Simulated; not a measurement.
# GaHGeCa, PBE: a self-consistent calculation at fixed positions

Program: an electronic-structure code (development build), plane waves with its own PAW datasets. The cell is strained, with displaced atoms. It was generated, and needn't be a real material.

## Input

Lengths are in Å, energies in eV and positions fractional. Keys for the starting density, mixing and convergence are left out.

```yaml
crystal:
  lattice:
    - [2.111307, 3.524308, 0.072426]
    - [-2.183251, 3.565846, 0.07454]
    - [-0.002444, 0.09811, 4.784704]
  atoms:
    - { symbol: Ga, position: [0.676178, 0.676502, 0.561124] }
    - { symbol: H, position: [0.648008, 0.651802, 0.950069] }
    - { symbol: Ge, position: [0.293935, 0.272034, 0.452016] }
    - { symbol: Ca, position: [0.968667, 0.97369, 0.962646] }
kpoints:
  mp_grid: { grid: [5, 5, 4], shift: [0.5, 0.5, 0.0] }
magnetization:
  spin_polarized: false
scf:
  occupations: { method: fermi_dirac, width: 0.0104 }
  lower_state_search: "off"
hamiltonian:
  pseudopotentials: { kind: paw }
  xc: pbe
basis:
  ecutwfc: 420
```

## Result

- Free energy: -9911.7632 eV per cell, -2477.9408 eV per atom (its zero depends on the PAW datasets)
- Energy extrapolated to zero smearing: -9911.7627 eV per cell
- Valence electrons: 38
- k-points at the start of the run: 51
- Spin: not polarised

Electrons near each atom are the smooth valence density's integral over a sphere (radii in Å: Ga 1.40, H 0.66, Ge 1.40, Ca 1.40). The spheres may overlap, only waves up to 11 Å⁻¹ are summed, and the values aren't ionic charges.

| Atom | Electrons |
|---|---|
| Ga 1 | 12.25 |
| H 2 | 0.65 |
| Ge 3 | 13.08 |
| Ca 4 | 8.42 |

Long-wave Fourier components of the smooth valence density, as its integral over the cell times exp(-iG·r), in electrons:

| h k l | d, Å | Re | Im |
|---|---|---|---|
| 0 0 1 | 4.782 | -13.4 | 2.62 |
| 0 1 0 | 3.705 | -0.04 | -0.03 |
| 1 0 0 | 3.640 | -1.59 | 0.46 |
| 1 1 0 | 3.542 | -9.99 | -2.12 |
| 0 1 1 | 2.960 | 3.63 | 3.11 |
| 1 0 1 | 2.926 | 4.83 | 3.35 |
| 1 1 1 | 2.904 | 21.5 | 5.88 |
| 0 1 -1 | 2.898 | 15.9 | 2.94 |
| 1 0 -1 | 2.868 | 16.9 | 2.47 |
| 1 1 -1 | 2.792 | 14.0 | 2.45 |
| 0 0 2 | 2.391 | 17.0 | 1.59 |
| 1 -1 0 | 2.147 | 19.3 | -0.89 |
| 1 2 0 | 2.087 | 14.7 | 7.14 |
| 2 1 0 | 2.052 | 15.3 | 6.56 |

This state isn't known to be the ground state.
